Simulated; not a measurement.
# Ba3V2O8, a composed functional: a self-consistent calculation at fixed positions

Program: an electronic-structure code (development build), plane waves with its own PAW datasets. The cell is strained, with displaced atoms. It was generated, and needn't be a real material.

## Input

Lengths are in Å, energies in eV and positions fractional. Keys for the starting density, mixing and convergence are left out.

```yaml
crystal:
  lattice:
    - [2.86785946, 1.69811728, 7.07869806]
    - [-2.79516161, 1.72054207, 7.0438117]
    - [0.05576936, -3.26269782, 7.02457639]
  atoms:
    - { symbol: Ba, position: [0.00185549, 0.9984969, 0.00127368] }
    - { symbol: Ba, position: [0.79537698, 0.80120331, 0.78789823] }
    - { symbol: Ba, position: [0.2031879, 0.21061621, 0.20735656] }
    - { symbol: V, position: [0.59068253, 0.59406946, 0.58535906] }
    - { symbol: V, position: [0.40214192, 0.40373371, 0.42413535] }
    - { symbol: O, position: [0.6655841, 0.66929696, 0.67042652] }
    - { symbol: O, position: [0.32927469, 0.33365287, 0.33151064] }
    - { symbol: O, position: [0.72235006, 0.25432357, 0.72176136] }
    - { symbol: O, position: [0.72214002, 0.72265689, 0.255438] }
    - { symbol: O, position: [0.26319637, 0.7215397, 0.7124898] }
    - { symbol: O, position: [0.28527721, 0.7407062, 0.27393859] }
    - { symbol: O, position: [0.73973218, 0.27864653, 0.27767408] }
    - { symbol: O, position: [0.27013906, 0.27802627, 0.74519628] }
kpoints:
  mp_grid: { grid: [4, 4, 4], shift: [0.0, 0.0, 0.5] }
magnetization:
  spin_polarized: false
scf:
  occupations: { method: methfessel_paxton, width: 0.0874 }
  lower_state_search: "off"
hamiltonian:
  pseudopotentials: { kind: paw }
  xc: { exchange: { b88: 0.35, rpw86: 0.65 }, correlation: pbesol }
basis:
  ecutwfc: 420
```

## Result

- Free energy: -28479.3800 eV per cell, -2190.7215 eV per atom (its zero depends on the PAW datasets)
- Energy extrapolated to zero smearing: -28479.3800 eV per cell
- Valence electrons: 104
- k-points at the start of the run: 32
- Spin: not polarised

Electrons near each atom are the smooth valence density's integral over a sphere (radii in Å: Ba 1.40, V 1.40, O 0.95). The spheres may overlap, only waves up to 11 Å⁻¹ are summed, and the values aren't ionic charges.

| Atom | Electrons |
|---|---|
| Ba 1 | 7.35 |
| Ba 2 | 7.37 |
| Ba 3 | 7.37 |
| V 4 | 16.44 |
| V 5 | 16.49 |
| O 6 | 5.75 |
| O 7 | 5.75 |
| O 8 | 5.81 |
| O 9 | 5.86 |
| O 10 | 5.87 |
| O 11 | 5.82 |
| O 12 | 5.82 |
| O 13 | 5.93 |

Long-wave Fourier components of the smooth valence density, as its integral over the cell times exp(-iG·r), in electrons:

| h k l | d, Å | Re | Im |
|---|---|---|---|
| 1 1 1 | 7.048 | 0.35 | -0.03 |
| 0 0 1 | 4.824 | -18.6 | 0.45 |
| 0 1 0 | 4.805 | -17.3 | -0.14 |
| 1 0 0 | 4.796 | -17.6 | -0.48 |
| 1 1 0 | 4.525 | 9.28 | 0.06 |
| 1 0 1 | 4.479 | 10.7 | 0.15 |
| 0 1 1 | 4.418 | 10.7 | 0.09 |
| 2 1 1 | 3.628 | -16.2 | -0.64 |
| 1 2 1 | 3.602 | -16.3 | -0.40 |
| 1 1 2 | 3.595 | -14.5 | -0.18 |
| 2 2 2 | 3.524 | -26.7 | -0.84 |
| 2 2 1 | 3.245 | 20.5 | 0.19 |
| 2 1 2 | 3.217 | 20.5 | -0.64 |
| 1 2 2 | 3.174 | 20.1 | -0.49 |

This state isn't known to be the ground state.
